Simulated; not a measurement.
# SiAl4, r2SCAN: a self-consistent calculation at fixed positions

Program: an electronic-structure code (development build), plane waves with its own PAW datasets. The system is an isolated atom, molecule or cluster in a periodic box.

## Input

Lengths are in Å, energies in eV and positions fractional. Keys for the starting density, mixing and convergence are left out.

```yaml
crystal:
  lattice:
    - [14.219919, 0.0, 0.0]
    - [0.0, 13.672188, 0.0]
    - [0.0, 0.0, 15.255244]
  atoms:
    - { symbol: Si, position: [0.55539247, 0.535113312, 0.520561147] }
    - { symbol: Al, position: [0.395812639, 0.588330422, 0.586249217] }
    - { symbol: Al, position: [0.471529811, 0.420727926, 0.631049909] }
    - { symbol: Al, position: [0.528981972, 0.583573327, 0.368950091] }
    - { symbol: Al, position: [0.604187361, 0.411669578, 0.419406375] }
kpoints:
  mp_grid: { grid: [1, 1, 1], shift: [0.0, 0.0, 0.0] }
magnetization:
  spin_polarized: false
scf:
  occupations: { method: fermi_dirac, width: 0.0161 }
  lower_state_search: "off"
hamiltonian:
  pseudopotentials: { kind: paw }
  xc: r2scan
basis:
  ecutwfc: 500
```

## Result

- Free energy: -2791.2174 eV per cell, -558.2435 eV per atom (its zero depends on the PAW datasets)
- Energy extrapolated to zero smearing: -2791.1960 eV per cell
- Valence electrons: 16
- k-points at the start of the run: 1
- Spin: not polarised

Electrons near each atom are the smooth valence density's integral over a sphere (radii in Å: Si 1.40, Al 1.40). The spheres may overlap, only waves up to 11 Å⁻¹ are summed, and the values aren't ionic charges.

| Atom | Electrons |
|---|---|
| Si 1 | 3.29 |
| Al 2 | 1.72 |
| Al 3 | 1.72 |
| Al 4 | 1.76 |
| Al 5 | 1.79 |

Long-wave Fourier components of the smooth valence density, as its integral over the cell times exp(-iG·r), in electrons:

| h k l | d, Å | Re | Im |
|---|---|---|---|
| 0 0 1 | 15.255 | -12.4 | 0.56 |
| 1 0 0 | 14.220 | -13.4 | 1.32 |
| 0 1 0 | 13.672 | -13.2 | 0.90 |
| 1 0 1 | 10.402 | 12.5 | -1.74 |
| 1 0 -1 | 10.402 | 8.30 | -0.81 |
| 0 1 1 | 10.181 | 10.7 | -1.36 |
| 0 1 -1 | 10.181 | 9.93 | -0.28 |
| 1 1 0 | 9.856 | 12.0 | -1.99 |
| 1 -1 0 | 9.856 | 10.2 | -0.41 |
| 1 1 1 | 8.278 | -11.7 | 2.29 |
| 1 1 -1 | 8.278 | -7.21 | 1.47 |
| 1 -1 1 | 8.278 | -8.92 | 0.93 |
| 1 -1 -1 | 8.278 | -6.85 | -0.03 |
| 0 0 2 | 7.628 | 5.16 | -0.99 |

This state isn't known to be the ground state.
